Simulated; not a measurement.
# V2Zr2Si2, a composed functional: a self-consistent calculation at fixed positions

Program: an electronic-structure code (development build), plane waves with its own PAW datasets. The cell is strained, with displaced atoms. It was generated, and needn't be a real material.

## Input

Lengths are in Å, energies in eV and positions fractional. Keys for the starting density, mixing and convergence are left out.

```yaml
crystal:
  lattice:
    - [3.755327, 0.014144, 0.001993]
    - [0.014144, 3.731976, 0.005469]
    - [0.003891, 0.010674, 7.392431]
  atoms:
    - { symbol: V, position: [0.091691, 0.0525, 0.980284] }
    - { symbol: V, position: [0.493279, 0.542643, 0.991751] }
    - { symbol: Zr, position: [0.507871, 0.973925, 0.632142] }
    - { symbol: Zr, position: [0.070466, 0.506165, 0.391756] }
    - { symbol: Si, position: [0.497245, 0.00758, 0.272506] }
    - { symbol: Si, position: [0.989651, 0.478091, 0.762096] }
kpoints:
  mp_grid: { grid: [5, 5, 3], shift: [0.5, 0.5, 0.5] }
magnetization:
  spin_polarized: false
scf:
  occupations: { method: fermi_dirac, width: 0.0857 }
  lower_state_search: "off"
hamiltonian:
  pseudopotentials: { kind: paw }
  xc: { exchange: r2scan, correlation: pbe }
basis:
  ecutwfc: 500
```

## Result

- Free energy: -15503.5932 eV per cell, -2583.9322 eV per atom (its zero depends on the PAW datasets)
- Energy extrapolated to zero smearing: -15503.5541 eV per cell
- Valence electrons: 58
- k-points at the start of the run: 38
- Spin: not polarised

Electrons near each atom are the smooth valence density's integral over a sphere (radii in Å: V 1.40, Zr 1.40, Si 1.40). The spheres may overlap, only waves up to 11 Å⁻¹ are summed, and the values aren't ionic charges.

| Atom | Electrons |
|---|---|
| V 1 | 12.39 |
| V 2 | 12.30 |
| Zr 3 | 10.07 |
| Zr 4 | 10.05 |
| Si 5 | 3.60 |
| Si 6 | 3.84 |

Long-wave Fourier components of the smooth valence density, as its integral over the cell times exp(-iG·r), in electrons:

| h k l | d, Å | Re | Im |
|---|---|---|---|
| 0 0 1 | 7.392 | 8.32 | 3.29 |
| 1 0 0 | 3.755 | -2.30 | -8.54 |
| 0 1 0 | 3.732 | -0.25 | 0.57 |
| 0 0 2 | 3.696 | 16.2 | 4.06 |
| 1 0 1 | 3.349 | -2.93 | -8.62 |
| 1 0 -1 | 3.347 | 0.20 | 1.98 |
| 0 1 1 | 3.335 | -0.07 | 5.24 |
| 0 1 -1 | 3.328 | 0.46 | -8.18 |
| 1 1 0 | 2.657 | 1.05 | -6.04 |
| 1 -1 0 | 2.637 | 3.54 | 3.49 |
| 1 0 2 | 2.636 | 3.35 | 5.08 |
| 1 0 -2 | 2.633 | -3.38 | -14.8 |
| 0 1 2 | 2.630 | -0.70 | -8.85 |
| 0 1 -2 | 2.622 | -2.87 | 8.22 |

This state isn't known to be the ground state.
